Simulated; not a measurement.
# CuSn3, a composed functional: a self-consistent calculation at fixed positions

Program: an electronic-structure code (development build), plane waves with its own PAW datasets. The cell is a known structure type with other elements put in, then strained and with its atoms displaced. It was generated, and needn't be a real material.

## Input

Lengths are in Å, energies in eV and positions fractional. Keys for the starting density, mixing and convergence are left out.

```yaml
crystal:
  lattice:
    - [4.98192, 0.02455, -0.014659]
    - [0.02455, 5.056111, -0.020344]
    - [-0.012797, -0.01776, 4.399892]
  atoms:
    - { symbol: Cu, position: [0.974244, 0.99736, 0.002968] }
    - { symbol: Sn, position: [0.503453, 0.515768, 0.958493] }
    - { symbol: Sn, position: [0.051326, 0.559316, 0.507245] }
    - { symbol: Sn, position: [0.492978, 0.997859, 0.490123] }
kpoints:
  mp_grid: { grid: [3, 2, 3], shift: [0, 0, 0] }
magnetization:
  spin_polarized: false
scf:
  occupations: { method: fermi_dirac }
hamiltonian:
  pseudopotentials: { kind: paw }
  xc: { exchange: pbe, correlation: pbe, exx: { coeff: 0.08 } }
basis:
  ecutwfc: 420
```

## Result

The hybrid ran on the mesh above. Its free energy and density were then corrected to a 4×4×4 mesh, by adding the change that a PBE run showed between the two meshes.

- Free energy: -24699.3197 eV per cell, -6174.8299 eV per atom (its zero depends on the PAW datasets)
- Valence electrons: 61
- k-points at the start of the run: 10
- Spin: not polarised

Electrons near each atom are the smooth valence density's integral over a sphere (radii in Å: Cu 1.40, Sn 1.40). The spheres may overlap, only waves up to 11 Å⁻¹ are summed, and the values aren't ionic charges.

| Atom | Electrons |
|---|---|
| Cu 1 | 18.05 |
| Sn 2 | 12.09 |
| Sn 3 | 12.10 |
| Sn 4 | 12.07 |

Long-wave Fourier components of the smooth valence density, as its integral over the cell times exp(-iG·r), in electrons:

| h k l | d, Å | Re | Im |
|---|---|---|---|
| 0 1 0 | 5.056 | 6.73 | 5.62 |
| 1 0 0 | 4.982 | 5.19 | -1.02 |
| 0 0 1 | 4.400 | 5.78 | 2.21 |
| 1 1 0 | 3.566 | 8.20 | 7.09 |
| 1 -1 0 | 3.531 | 6.17 | 2.22 |
| 0 1 -1 | 3.332 | 6.49 | 1.26 |
| 1 0 -1 | 3.307 | 6.84 | 7.42 |
| 0 1 1 | 3.306 | 5.79 | -5.64 |
| 1 0 1 | 3.288 | 7.05 | 4.16 |
| 1 1 -1 | 2.784 | 34.4 | -4.65 |
| 1 1 1 | 2.757 | 34.2 | -0.87 |
| 1 -1 1 | 2.756 | 35.9 | 4.97 |
| 1 -1 -1 | 2.752 | 36.1 | 1.38 |
| 0 2 0 | 2.528 | 32.1 | -5.38 |

This state isn't known to be the ground state.
